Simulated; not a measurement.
# CdCu3Co2O8, r2SCAN: a self-consistent calculation at fixed positions

Program: an electronic-structure code (development build), plane waves with its own PAW datasets. The cell is a crystal's, with a point defect. It was generated, and needn't be a real material.

## Input

Lengths are in Å, energies in eV and positions fractional. Keys for the starting density, mixing and convergence are left out.

```yaml
crystal:
  lattice:
    - [2.798777, -0.030211, -0.010594]
    - [1.449454, -4.644759, -0.044815]
    - [0.033384, -0.075143, -9.000464]
  atoms:
    - { symbol: Cd, position: [0.387432, 0.243856, 0.936354] }
    - { symbol: Cu, position: [0.627861, 0.718259, 0.428454] }
    - { symbol: Cu, position: [0.682239, 0.734813, 0.063384] }
    - { symbol: Cu, position: [0.386704, 0.293092, 0.560309] }
    - { symbol: Co, position: [0.121136, 0.774984, 0.744375] }
    - { symbol: Co, position: [0.901453, 0.203238, 0.244365] }
    - { symbol: O, position: [0.326658, 0.429416, 0.372503] }
    - { symbol: O, position: [0.737146, 0.575726, 0.878051] }
    - { symbol: O, position: [0.725785, 0.556276, 0.622347] }
    - { symbol: O, position: [0.303978, 0.426518, 0.115051] }
    - { symbol: O, position: [0.994268, 0.013907, 0.995035] }
    - { symbol: O, position: [0.022314, 0.013891, 0.493687] }
    - { symbol: O, position: [0.4411, 0.072354, 0.743378] }
    - { symbol: O, position: [0.532192, 0.928359, 0.243185] }
kpoints:
  mp_grid: { grid: [7, 4, 2], shift: [0.5, 0.0, 0.5] }
magnetization:
  spin_polarized: false
scf:
  occupations: { method: fermi_dirac }
  lower_state_search: "off"
hamiltonian:
  pseudopotentials: { kind: paw }
  xc: r2scan
total_charge: 1
basis:
  ecutwfc: 500
```

## Result

- Free energy: -42970.8250 eV per cell, -3069.3446 eV per atom (its zero depends on the PAW datasets)
- Energy extrapolated to zero smearing: -42970.6319 eV per cell
- Valence electrons: 158
- k-points at the start of the run: 28
- Spin: not polarised

Electrons near each atom are the smooth valence density's integral over a sphere (radii in Å: Cd 1.40, Cu 1.40, Co 1.39, O 0.95). The spheres may overlap, only waves up to 11 Å⁻¹ are summed, and the values aren't ionic charges.

| Atom | Electrons |
|---|---|
| Cd 1 | 20.60 |
| Cu 2 | 19.47 |
| Cu 3 | 19.71 |
| Cu 4 | 19.83 |
| Co 5 | 16.98 |
| Co 6 | 17.10 |
| O 7 | 5.72 |
| O 8 | 5.73 |
| O 9 | 5.72 |
| O 10 | 5.79 |
| O 11 | 5.96 |
| O 12 | 5.63 |
| O 13 | 5.74 |
| O 14 | 5.73 |

Long-wave Fourier components of the smooth valence density, as its integral over the cell times exp(-iG·r), in electrons:

| h k l | d, Å | Re | Im |
|---|---|---|---|
| 0 0 1 | 8.999 | 1.17 | -0.90 |
| 0 1 0 | 4.628 | -1.23 | -0.52 |
| 0 0 2 | 4.500 | 17.2 | -0.64 |
| 0 1 1 | 4.144 | 2.16 | -1.53 |
| 0 1 -1 | 4.088 | 9.94 | 1.35 |
| 0 1 2 | 3.254 | -11.9 | -0.45 |
| 0 1 -2 | 3.200 | -9.62 | -3.45 |
| 0 0 3 | 3.000 | 1.75 | -2.11 |
| 1 1 0 | 2.695 | -17.9 | 1.92 |
| 1 0 0 | 2.663 | -20.5 | 3.60 |
| 1 1 1 | 2.590 | -26.8 | 2.18 |
| 1 1 -1 | 2.573 | 13.0 | 0.10 |
| 1 0 1 | 2.555 | 26.3 | 4.04 |
| 1 0 -1 | 2.552 | -16.5 | 4.91 |

This state isn't known to be the ground state.
